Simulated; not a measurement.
# Ru2HgSi2, PBE: a self-consistent calculation at fixed positions

Program: an electronic-structure code (development build), plane waves with its own PAW datasets. The cell is a known structure type with other elements put in, then strained and with its atoms displaced. It was generated, and needn't be a real material.

## Input

Lengths are in Å, energies in eV and positions fractional. Keys for the starting density, mixing and convergence are left out.

```yaml
crystal:
  lattice:
    - [-0.028119, 4.254181, -0.017839]
    - [4.156454, -0.028119, 0.004836]
    - [2.058593, 2.133591, -4.886454]
  atoms:
    - { symbol: Ru, position: [0.724677, 0.228386, 0.495068] }
    - { symbol: Ru, position: [0.213692, 0.747983, 0.522117] }
    - { symbol: Hg, position: [0.001954, 0.997706, 0.994162] }
    - { symbol: Si, position: [0.379076, 0.391359, 0.22955] }
    - { symbol: Si, position: [0.607551, 0.620817, 0.758109] }
kpoints:
  mp_grid: { grid: [5, 5, 4], shift: [0.5, 0.5, 0.0] }
magnetization:
  spin_polarized: false
scf:
  occupations: { method: fermi_dirac, width: 0.0277 }
  lower_state_search: "off"
hamiltonian:
  pseudopotentials: { kind: paw }
  xc: pbe
basis:
  ecutwfc: 420
```

## Result

- Free energy: -26842.9193 eV per cell, -5368.5839 eV per atom (its zero depends on the PAW datasets)
- Energy extrapolated to zero smearing: -26842.9162 eV per cell
- Valence electrons: 60
- k-points at the start of the run: 51
- Spin: not polarised

Electrons near each atom are the smooth valence density's integral over a sphere (radii in Å: Ru 1.40, Hg 1.40, Si 1.40). The spheres may overlap, only waves up to 11 Å⁻¹ are summed, and the values aren't ionic charges.

| Atom | Electrons |
|---|---|
| Ru 1 | 15.22 |
| Ru 2 | 15.22 |
| Hg 3 | 18.46 |
| Si 4 | 3.63 |
| Si 5 | 3.84 |

Long-wave Fourier components of the smooth valence density, as its integral over the cell times exp(-iG·r), in electrons:

| h k l | d, Å | Re | Im |
|---|---|---|---|
| 0 0 1 | 4.880 | -9.16 | 2.04 |
| 1 0 1 | 3.912 | 13.4 | 0.30 |
| 1 0 0 | 3.888 | 12.9 | -0.13 |
| 0 1 0 | 3.827 | 13.4 | 0.43 |
| 0 1 1 | 3.821 | 8.66 | 0.67 |
| 1 -1 0 | 2.993 | -4.49 | -2.46 |
| 1 1 1 | 2.953 | -4.13 | -3.50 |
| 1 0 2 | 2.595 | 9.46 | 0.54 |
| 1 0 -1 | 2.574 | 9.65 | -1.02 |
| 0 1 -1 | 2.564 | 11.9 | -0.25 |
| 1 -1 1 | 2.560 | 27.1 | 1.20 |
| 0 1 2 | 2.559 | 15.2 | 0.82 |
| 1 -1 -1 | 2.543 | 26.5 | 2.08 |
| 1 1 2 | 2.531 | 26.3 | 3.36 |

This state isn't known to be the ground state.
